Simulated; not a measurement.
# CaSe, a composed functional: a self-consistent calculation at fixed positions

Program: an electronic-structure code (development build), plane waves with its own PAW datasets. The cell is a known structure type with other elements put in, at an estimated volume. It was generated, and needn't be a real material.

## Input

Lengths are in Å, energies in eV and positions fractional. Keys for the starting density, mixing and convergence are left out.

```yaml
crystal:
  lattice:
    - [0.0, 3.013082, 3.013082]
    - [3.013082, 0.0, 3.013082]
    - [3.013082, 3.013082, 0.0]
  atoms:
    - { symbol: Ca, position: [0.0, 0.0, 0.0] }
    - { symbol: Se, position: [0.5, 0.5, 0.5] }
kpoints:
  mp_grid: { grid: [5, 5, 5], shift: [0.0, 0.0, 0.0] }
magnetization:
  spin_polarized: false
scf:
  occupations: { method: fermi_dirac }
  lower_state_search: "off"
hamiltonian:
  pseudopotentials: { kind: paw }
  xc: { exchange: { rpbe: 0.14, rpw86: 0.86 }, correlation: vwn5 }
basis:
  ecutwfc: 420
```

## Result

- Free energy: -7396.9837 eV per cell, -3698.4919 eV per atom (its zero depends on the PAW datasets)
- Energy extrapolated to zero smearing: -7396.9837 eV per cell
- Valence electrons: 26
- k-points at the start of the run: 10
- Spin: not polarised

Electrons near each atom are the smooth valence density's integral over a sphere (radii in Å: Ca 1.40, Se 1.40). The spheres may overlap, only waves up to 11 Å⁻¹ are summed, and the values aren't ionic charges.

| Atom | Electrons |
|---|---|
| Ca 1 | 8.40 |
| Se 2 | 15.19 |

Long-wave Fourier components of the smooth valence density, as its integral over the cell times exp(-iG·r), in electrons:

| h k l | d, Å | Re | Im |
|---|---|---|---|
| 0 1 0 | 3.479 | -5.77 | 0.00 |
| 1 0 0 | 3.479 | -5.77 | 0.00 |
| 1 1 1 | 3.479 | -5.77 | 0.00 |
| 0 0 1 | 3.479 | -5.77 | 0.00 |
| 0 1 1 | 3.013 | 16.7 | 0.00 |
| 1 0 1 | 3.013 | 16.7 | 0.00 |
| 1 1 0 | 3.013 | 16.7 | 0.00 |
| 1 2 1 | 2.131 | 12.2 | 0.00 |
| 2 1 1 | 2.131 | 12.2 | 0.00 |
| 0 1 -1 | 2.131 | 12.2 | 0.00 |
| 1 0 -1 | 2.131 | 12.2 | 0.00 |
| 1 1 2 | 2.131 | 12.2 | 0.00 |
| 1 -1 0 | 2.131 | 12.2 | 0.00 |
| 0 1 2 | 1.817 | -3.88 | 0.00 |

This state isn't known to be the ground state.
